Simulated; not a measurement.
# Cl12Ge4, a composed functional: a self-consistent calculation at fixed positions

Program: an electronic-structure code (development build), plane waves with its own PAW datasets. The cell is a known structure type with other elements put in, then strained and with its atoms displaced. It was generated, and needn't be a real material.

## Input

Lengths are in Å, energies in eV and positions fractional. Keys for the starting density, mixing and convergence are left out.

```yaml
crystal:
  lattice:
    - [7.244703, -0.084672, -0.059176]
    - [-0.101121, 8.978248, 0.170828]
    - [-0.048451, 0.117118, 5.958553]
  atoms:
    - { symbol: Cl, position: [0.056349, 0.746577, 0.3542] }
    - { symbol: Cl, position: [0.55284, 0.747544, 0.152773] }
    - { symbol: Cl, position: [0.443206, 0.251915, 0.844276] }
    - { symbol: Cl, position: [0.94181, 0.252957, 0.650196] }
    - { symbol: Cl, position: [0.175912, 0.933658, 0.853041] }
    - { symbol: Cl, position: [0.669477, 0.93841, 0.644849] }
    - { symbol: Cl, position: [0.320232, 0.443187, 0.351683] }
    - { symbol: Cl, position: [0.82291, 0.436517, 0.148366] }
    - { symbol: Ge, position: [0.950532, 0.748706, 0.974709] }
    - { symbol: Ge, position: [0.452747, 0.751391, 0.521679] }
    - { symbol: Ge, position: [0.556807, 0.250593, 0.478633] }
    - { symbol: Ge, position: [0.050066, 0.252009, 0.018623] }
    - { symbol: Cl, position: [0.17086, 0.565743, 0.849374] }
    - { symbol: Cl, position: [0.677428, 0.566172, 0.651324] }
    - { symbol: Cl, position: [0.32418, 0.069095, 0.365471] }
    - { symbol: Cl, position: [0.819443, 0.066676, 0.141394] }
kpoints:
  mp_grid: { grid: [3, 2, 3], shift: [0.0, 0.0, 0.5] }
magnetization:
  spin_polarized: false
scf:
  occupations: { method: gaussian, width: 0.1157 }
  lower_state_search: "off"
hamiltonian:
  pseudopotentials: { kind: paw }
  xc: { exchange: r2scan, correlation: pbe }
basis:
  ecutwfc: 500
```

## Result

- Free energy: -30220.9652 eV per cell, -1888.8103 eV per atom (its zero depends on the PAW datasets)
- Energy extrapolated to zero smearing: -30220.9385 eV per cell
- Valence electrons: 140
- k-points at the start of the run: 10
- Spin: not polarised

Electrons near each atom are the smooth valence density's integral over a sphere (radii in Å: Cl 1.28, Ge 1.40). The spheres may overlap, only waves up to 11 Å⁻¹ are summed, and the values aren't ionic charges.

| Atom | Electrons |
|---|---|
| Cl 1 | 6.15 |
| Cl 2 | 6.17 |
| Cl 3 | 6.17 |
| Cl 4 | 6.17 |
| Cl 5 | 6.16 |
| Cl 6 | 6.17 |
| Cl 7 | 6.13 |
| Cl 8 | 6.14 |
| Ge 9 | 12.42 |
| Ge 10 | 12.45 |
| Ge 11 | 12.40 |
| Ge 12 | 12.41 |
| Cl 13 | 6.15 |
| Cl 14 | 6.15 |
| Cl 15 | 6.16 |
| Cl 16 | 6.16 |

Long-wave Fourier components of the smooth valence density, as its integral over the cell times exp(-iG·r), in electrons:

| h k l | d, Å | Re | Im |
|---|---|---|---|
| 0 1 0 | 8.971 | -0.84 | 0.14 |
| 1 0 0 | 7.243 | -0.01 | 0.61 |
| 0 0 1 | 5.955 | -0.60 | 1.13 |
| 1 -1 0 | 5.698 | -1.69 | 0.24 |
| 1 1 0 | 5.574 | -0.17 | -0.12 |
| 0 1 1 | 5.051 | -2.61 | 0.44 |
| 0 1 -1 | 4.876 | 1.76 | -0.51 |
| 1 0 -1 | 4.635 | 42.5 | -0.50 |
| 1 0 1 | 4.565 | 42.6 | 0.39 |
| 0 2 0 | 4.486 | -37.0 | -0.55 |
| 1 -1 -1 | 4.195 | 8.44 | 0.04 |
| 1 1 1 | 4.094 | -8.59 | -0.38 |
| 1 1 -1 | 4.046 | -8.56 | 0.68 |
| 1 -1 1 | 4.043 | 10.1 | 0.22 |

This state isn't known to be the ground state.
